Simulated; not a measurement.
# HoSi2Ni2, r2SCAN: a self-consistent calculation at fixed positions

Program: an electronic-structure code (development build), plane waves with its own PAW datasets. The cell is a known structure type with other elements put in, then strained and with its atoms displaced. It was generated, and needn't be a real material.

## Input

Lengths are in Å, energies in eV and positions fractional. Keys for the starting density, mixing and convergence are left out.

```yaml
crystal:
  lattice:
    - [0.020118, 4.006703, 0.034448]
    - [3.882686, 0.020118, 0.012633]
    - [1.934558, 1.96748, -5.135758]
  atoms:
    - { symbol: Ho, position: [0.027649, 0.024124, 0.987614] }
    - { symbol: Si, position: [0.363899, 0.371171, 0.255952] }
    - { symbol: Si, position: [0.66802, 0.638463, 0.769531] }
    - { symbol: Ni, position: [0.739111, 0.234386, 0.502725] }
    - { symbol: Ni, position: [0.262017, 0.771365, 0.473313] }
kpoints:
  mp_grid: { grid: [5, 5, 4], shift: [0.0, 0.0, 0.5] }
magnetization:
  spin_polarized: false
scf:
  occupations: { method: fermi_dirac, width: 0.0479 }
  lower_state_search: standard
hamiltonian:
  pseudopotentials: { kind: paw }
  xc: r2scan
basis:
  ecutwfc: 500
```

## Result

- Free energy: -24299.8693 eV per cell, -4859.9739 eV per atom (its zero depends on the PAW datasets)
- Energy extrapolated to zero smearing: -24299.7942 eV per cell
- Valence electrons: 65
- k-points at the start of the run: 50
- Spin: not polarised

Electrons near each atom are the smooth valence density's integral over a sphere (radii in Å: Ho 1.40, Si 1.40, Ni 1.38). The spheres may overlap, only waves up to 11 Å⁻¹ are summed, and the values aren't ionic charges.

| Atom | Electrons |
|---|---|
| Ho 1 | 18.91 |
| Si 2 | 3.72 |
| Si 3 | 3.52 |
| Ni 4 | 17.82 |
| Ni 5 | 17.88 |

Long-wave Fourier components of the smooth valence density, as the integral over the cell of the density times exp(-iG·r), in electrons:

| h k l | d, Å | Re | Im |
|---|---|---|---|
| 0 0 1 | 5.159 | -14.5 | -1.09 |
| 1 0 0 | 3.757 | 11.0 | -2.46 |
| 1 0 1 | 3.713 | 11.8 | -0.98 |
| 0 1 0 | 3.641 | 16.2 | -2.29 |
| 0 1 1 | 3.626 | 11.8 | -0.88 |
| 1 1 1 | 2.802 | -12.2 | -4.95 |
| 1 -1 0 | 2.774 | -11.8 | -0.79 |
| 1 0 -1 | 2.632 | 17.2 | -3.42 |
| 1 0 2 | 2.587 | 15.5 | 0.04 |
| 0 1 -1 | 2.583 | 7.42 | -2.22 |
| 0 0 2 | 2.579 | 35.0 | 5.82 |
| 0 1 2 | 2.566 | 11.0 | -0.33 |
| 1 1 0 | 2.480 | 34.9 | -4.19 |
| 1 -1 -1 | 2.451 | 35.7 | -2.62 |

This state isn't known to be the ground state. Spin polarisation was switched off, and a magnetic state may lie much lower.
